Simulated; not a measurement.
# Cr2Bi4O8, r2SCAN: a self-consistent calculation at fixed positions

Program: an electronic-structure code (development build), plane waves with its own PAW datasets. The cell is a known structure type with other elements put in, at an estimated volume. It was generated, and needn't be a real material.

## Input

Lengths are in Å, energies in eV and positions fractional. Keys for the starting density, mixing and convergence are left out.

```yaml
crystal:
  lattice:
    - [0.0, 0.0, 5.8819453]
    - [4.29231247, -4.29231247, 2.94097265]
    - [4.29231247, 4.29231247, -2.94097265]
  atoms:
    - { symbol: Cr, position: [0.1763, 0.0, 0.0] }
    - { symbol: Cr, position: [0.671, 0.0, 0.0] }
    - { symbol: Bi, position: [0.3316, 0.8367, 0.4999] }
    - { symbol: Bi, position: [0.1683, 0.5001, 0.8367] }
    - { symbol: Bi, position: [0.6684, 0.1633, 0.5001] }
    - { symbol: Bi, position: [0.8317, 0.4999, 0.1633] }
    - { symbol: O, position: [0.857, 0.895, 0.301] }
    - { symbol: O, position: [0.752, 0.699, 0.895] }
    - { symbol: O, position: [0.451, 0.105, 0.699] }
    - { symbol: O, position: [0.556, 0.301, 0.105] }
    - { symbol: O, position: [0.262, 0.101, 0.303] }
    - { symbol: O, position: [0.363, 0.697, 0.101] }
    - { symbol: O, position: [0.06, 0.899, 0.697] }
    - { symbol: O, position: [0.959, 0.303, 0.899] }
kpoints:
  mp_grid: { grid: [4, 3, 3], shift: [0.5, 0.0, 0.0] }
magnetization:
  spin_polarized: false
scf:
  occupations: { method: gaussian, width: 0.1001 }
  lower_state_search: "off"
hamiltonian:
  pseudopotentials: { kind: paw }
  xc: r2scan
basis:
  ecutwfc: 500
```

## Result

- Free energy: -60951.5287 eV per cell, -4353.6806 eV per atom (its zero depends on the PAW datasets)
- Energy extrapolated to zero smearing: -60951.4962 eV per cell
- Valence electrons: 136
- k-points at the start of the run: 18
- Spin: not polarised

Electrons near each atom are the smooth valence density's integral over a sphere (radii in Å: Cr 1.40, Bi 1.40, O 0.95). The spheres may overlap, only waves up to 11 Å⁻¹ are summed, and the values aren't ionic charges.

| Atom | Electrons |
|---|---|
| Cr 1 | 13.96 |
| Cr 2 | 13.98 |
| Bi 3 | 12.66 |
| Bi 4 | 12.66 |
| Bi 5 | 12.66 |
| Bi 6 | 12.66 |
| O 7 | 5.68 |
| O 8 | 5.68 |
| O 9 | 5.68 |
| O 10 | 5.68 |
| O 11 | 5.69 |
| O 12 | 5.69 |
| O 13 | 5.69 |
| O 14 | 5.69 |

Long-wave Fourier components of the smooth valence density, as its integral over the cell times exp(-iG·r), in electrons:

| h k l | d, Å | Re | Im |
|---|---|---|---|
| 0 0 1 | 6.070 | 23.7 | 0.00 |
| 0 1 0 | 6.070 | 23.7 | 0.00 |
| 1 0 0 | 4.852 | -0.81 | -0.43 |
| 1 0 -1 | 4.852 | -0.81 | -0.43 |
| 1 1 0 | 4.852 | -0.81 | -0.43 |
| 1 1 -1 | 4.852 | -0.81 | -0.43 |
| 0 1 1 | 4.292 | -9.95 | 0.00 |
| 0 1 -1 | 4.292 | -9.95 | 0.00 |
| 1 0 1 | 3.215 | 18.9 | 9.07 |
| 1 0 -2 | 3.215 | -19.1 | -9.20 |
| 1 1 1 | 3.215 | -19.1 | -9.20 |
| 1 1 -2 | 3.215 | 18.9 | 9.07 |
| 1 2 0 | 3.215 | 18.9 | 9.07 |
| 1 2 -1 | 3.215 | -19.1 | -9.20 |

This state isn't known to be the ground state.
